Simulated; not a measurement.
# Zn2Os4O8, r2SCAN: a self-consistent calculation at fixed positions

Program: an electronic-structure code (development build), plane waves with its own PAW datasets. The cell is a known structure type with other elements put in, at an estimated volume. It was generated, and needn't be a real material.

## Input

Lengths are in Å, energies in eV and positions fractional. Keys for the starting density, mixing and convergence are left out.

```yaml
crystal:
  lattice:
    - [0.0, 4.375627, 4.375627]
    - [4.375627, 0.0, 4.375627]
    - [4.375627, 4.375627, 0.0]
  atoms:
    - { symbol: Zn, position: [0.125, 0.125, 0.125] }
    - { symbol: Zn, position: [0.875, 0.875, 0.875] }
    - { symbol: Os, position: [0.5, 0.5, 0.5] }
    - { symbol: Os, position: [0.0, 0.5, 0.5] }
    - { symbol: Os, position: [0.5, 0.5, 0.0] }
    - { symbol: Os, position: [0.5, 0.0, 0.5] }
    - { symbol: O, position: [0.2605, 0.2605, 0.2605] }
    - { symbol: O, position: [0.2815, 0.7395, 0.7395] }
    - { symbol: O, position: [0.2605, 0.2605, 0.7185] }
    - { symbol: O, position: [0.7395, 0.2815, 0.7395] }
    - { symbol: O, position: [0.7185, 0.2605, 0.2605] }
    - { symbol: O, position: [0.7395, 0.7395, 0.7395] }
    - { symbol: O, position: [0.2605, 0.7185, 0.2605] }
    - { symbol: O, position: [0.7395, 0.7395, 0.2815] }
kpoints:
  mp_grid: { grid: [4, 4, 4], shift: [0.0, 0.0, 0.0] }
magnetization:
  spin_polarized: false
scf:
  occupations: { method: fermi_dirac }
  lower_state_search: "off"
hamiltonian:
  pseudopotentials: { kind: paw }
  xc: r2scan
basis:
  ecutwfc: 500
```

## Result

- Free energy: -56779.2048 eV per cell, -4055.6575 eV per atom (its zero depends on the PAW datasets)
- Energy extrapolated to zero smearing: -56778.9219 eV per cell
- Valence electrons: 136
- k-points at the start of the run: 8
- Spin: not polarised

Electrons near each atom are the smooth valence density's integral over a sphere (radii in Å: Zn 1.40, Os 1.40, O 0.95). The spheres may overlap, only waves up to 11 Å⁻¹ are summed, and the values aren't ionic charges.

| Atom | Electrons |
|---|---|
| Zn 1 | 11.36 |
| Zn 2 | 11.36 |
| Os 3 | 15.01 |
| Os 4 | 15.01 |
| Os 5 | 15.01 |
| Os 6 | 15.01 |
| O 7 | 5.75 |
| O 8 | 5.75 |
| O 9 | 5.75 |
| O 10 | 5.75 |
| O 11 | 5.75 |
| O 12 | 5.75 |
| O 13 | 5.75 |
| O 14 | 5.75 |

Long-wave Fourier components of the smooth valence density, as its integral over the cell times exp(-iG·r), in electrons:

| h k l | d, Å | Re | Im |
|---|---|---|---|
| 0 0 1 | 5.053 | -15.3 | 0.00 |
| 0 1 0 | 5.053 | -15.3 | 0.00 |
| 1 0 0 | 5.053 | -15.3 | 0.00 |
| 1 1 1 | 5.053 | 15.3 | 0.00 |
| 0 1 -1 | 3.094 | 17.6 | 0.00 |
| 1 0 -1 | 3.094 | 17.6 | 0.00 |
| 1 1 2 | 3.094 | -17.6 | 0.00 |
| 1 2 1 | 3.094 | -17.6 | 0.00 |
| 1 -1 0 | 3.094 | 17.6 | 0.00 |
| 2 1 1 | 3.094 | -17.6 | 0.00 |
| 0 1 2 | 2.639 | -25.8 | 0.00 |
| 0 2 1 | 2.639 | -25.8 | 0.00 |
| 1 0 2 | 2.639 | -25.8 | 0.00 |
| 1 1 -1 | 2.639 | 25.8 | 0.00 |

This state isn't known to be the ground state.
